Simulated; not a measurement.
# Ge2Co2Ce2, a composed functional: a self-consistent calculation at fixed positions

Program: an electronic-structure code (development build), plane waves with its own PAW datasets. The cell is a known structure type with other elements put in, at an estimated volume. It was generated, and needn't be a real material.

## Input

Lengths are in Å, energies in eV and positions fractional. Keys for the starting density, mixing and convergence are left out.

```yaml
crystal:
  lattice:
    - [2.121041, 3.673748, 0.0]
    - [-2.121041, 3.673748, 0.0]
    - [0.0, 0.0, 7.547736]
  atoms:
    - { symbol: Ge, position: [0.3333, 0.3334, 0.2289] }
    - { symbol: Ge, position: [0.6666, 0.6667, 0.7289] }
    - { symbol: Co, position: [0.3333, 0.3334, 0.77] }
    - { symbol: Co, position: [0.6666, 0.6667, 0.27] }
    - { symbol: Ce, position: [0.0, 0.0, 0.0042] }
    - { symbol: Ce, position: [0.0, 0.0, 0.5042] }
kpoints:
  mp_grid: { grid: [5, 5, 3], shift: [0.0, 0.0, 0.5] }
magnetization:
  spin_polarized: false
scf:
  occupations: { method: fermi_dirac }
  lower_state_search: standard
hamiltonian:
  pseudopotentials: { kind: paw }
  xc: { exchange: r2scan, correlation: pbe }
basis:
  ecutwfc: 500
```

## Result

- Free energy: -32047.0269 eV per cell, -5341.1711 eV per atom (its zero depends on the PAW datasets)
- Energy extrapolated to zero smearing: -32046.8679 eV per cell
- Valence electrons: 86
- k-points at the start of the run: 24
- Spin: not polarised

Electrons near each atom are the smooth valence density's integral over a sphere (radii in Å: Ge 1.40, Co 1.39, Ce 1.40). The spheres may overlap, only waves up to 11 Å⁻¹ are summed, and the values aren't ionic charges.

| Atom | Electrons |
|---|---|
| Ge 1 | 13.23 |
| Ge 2 | 13.23 |
| Co 3 | 16.69 |
| Co 4 | 16.69 |
| Ce 5 | 9.30 |
| Ce 6 | 9.30 |

Long-wave Fourier components of the smooth valence density, as its integral over the cell times exp(-iG·r), in electrons:

| h k l | d, Å | Re | Im |
|---|---|---|---|
| 0 0 2 | 3.774 | -35.7 | 0.54 |
| 0 1 0 | 3.674 | -12.5 | 0.01 |
| 1 0 0 | 3.674 | -12.5 | -0.01 |
| 1 1 0 | 3.674 | -12.5 | 0.00 |
| 0 1 1 | 3.303 | 5.17 | -5.26 |
| 0 1 -1 | 3.303 | -5.17 | -5.26 |
| 1 0 1 | 3.303 | 5.17 | -5.26 |
| 1 0 -1 | 3.303 | -5.17 | -5.26 |
| 1 1 1 | 3.303 | -5.17 | 5.26 |
| 1 1 -1 | 3.303 | 5.17 | 5.26 |
| 0 1 2 | 2.632 | 26.9 | -0.92 |
| 0 1 -2 | 2.632 | 26.9 | 0.91 |
| 1 0 2 | 2.632 | 26.9 | -0.91 |
| 1 0 -2 | 2.632 | 26.9 | 0.92 |

This state isn't known to be the ground state.
